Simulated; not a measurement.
# Li5As3Ag2, r2SCAN: a self-consistent calculation at fixed positions

Program: an electronic-structure code (development build), plane waves with its own PAW datasets. The cell is a stack of two films. It was generated, and needn't be a real material.

## Input

Lengths are in Å, energies in eV and positions fractional. Keys for the starting density, mixing and convergence are left out.

```yaml
crystal:
  lattice:
    - [3.25391, 0.001767, 0.063237]
    - [0.001767, 3.222241, -0.037574]
    - [0.324576, -0.192856, 16.254581]
  atoms:
    - { symbol: Li, position: [0.178054, 0.24942, 0.143824] }
    - { symbol: Li, position: [0.207468, 0.22948, 0.339202] }
    - { symbol: Li, position: [0.182017, 0.260287, 0.541033] }
    - { symbol: As, position: [0.688561, 0.771155, 0.049412] }
    - { symbol: As, position: [0.686496, 0.708719, 0.236073] }
    - { symbol: As, position: [0.678862, 0.745665, 0.441213] }
    - { symbol: Li, position: [0.257545, 0.745068, 0.754954] }
    - { symbol: Li, position: [0.263141, 0.726803, 0.949648] }
    - { symbol: Ag, position: [0.738221, 0.221471, 0.653065] }
    - { symbol: Ag, position: [0.723849, 0.235157, 0.851511] }
kpoints:
  mp_grid: { grid: [6, 6, 2], shift: [0.0, 0.0, 0.0] }
magnetization:
  spin_polarized: false
scf:
  occupations: { method: fermi_dirac }
  lower_state_search: "off"
hamiltonian:
  pseudopotentials: { kind: paw }
  xc: r2scan
basis:
  ecutwfc: 500
```

## Result

- Free energy: -30828.8699 eV per cell, -3082.8870 eV per atom (its zero depends on the PAW datasets)
- Energy extrapolated to zero smearing: -30828.8143 eV per cell
- Valence electrons: 98
- k-points at the start of the run: 40
- Spin: not polarised

Electrons near each atom are the smooth valence density's integral over a sphere (radii in Å: Li 1.40, As 1.40, Ag 1.40). The spheres may overlap, only waves up to 11 Å⁻¹ are summed, and the values aren't ionic charges.

| Atom | Electrons |
|---|---|
| Li 1 | 2.85 |
| Li 2 | 2.68 |
| Li 3 | 2.87 |
| As 4 | 13.94 |
| As 5 | 13.84 |
| As 6 | 13.83 |
| Li 7 | 2.74 |
| Li 8 | 3.13 |
| Ag 9 | 18.02 |
| Ag 10 | 18.02 |

Long-wave Fourier components of the smooth valence density, as its integral over the cell times exp(-iG·r), in electrons:

| h k l | d, Å | Re | Im |
|---|---|---|---|
| 0 0 1 | 16.242 | 2.32 | 5.64 |
| 0 0 2 | 8.121 | -3.33 | -0.59 |
| 0 0 3 | 5.414 | -1.35 | 0.16 |
| 0 0 4 | 4.061 | -7.23 | 5.23 |
| 1 0 0 | 3.252 | -14.0 | 46.4 |
| 0 0 5 | 3.248 | 4.42 | -47.6 |
| 0 1 0 | 3.222 | 1.81 | 3.00 |
| 1 0 1 | 3.213 | -6.59 | 4.52 |
| 0 1 -1 | 3.174 | -32.5 | -0.69 |
| 1 0 -1 | 3.165 | 3.97 | -2.11 |
| 0 1 1 | 3.146 | 33.2 | 8.96 |
| 1 0 2 | 3.061 | -0.16 | -4.82 |
| 0 1 -2 | 3.019 | 3.14 | 14.7 |
| 1 0 -2 | 2.979 | -2.47 | -0.73 |

This state isn't known to be the ground state.
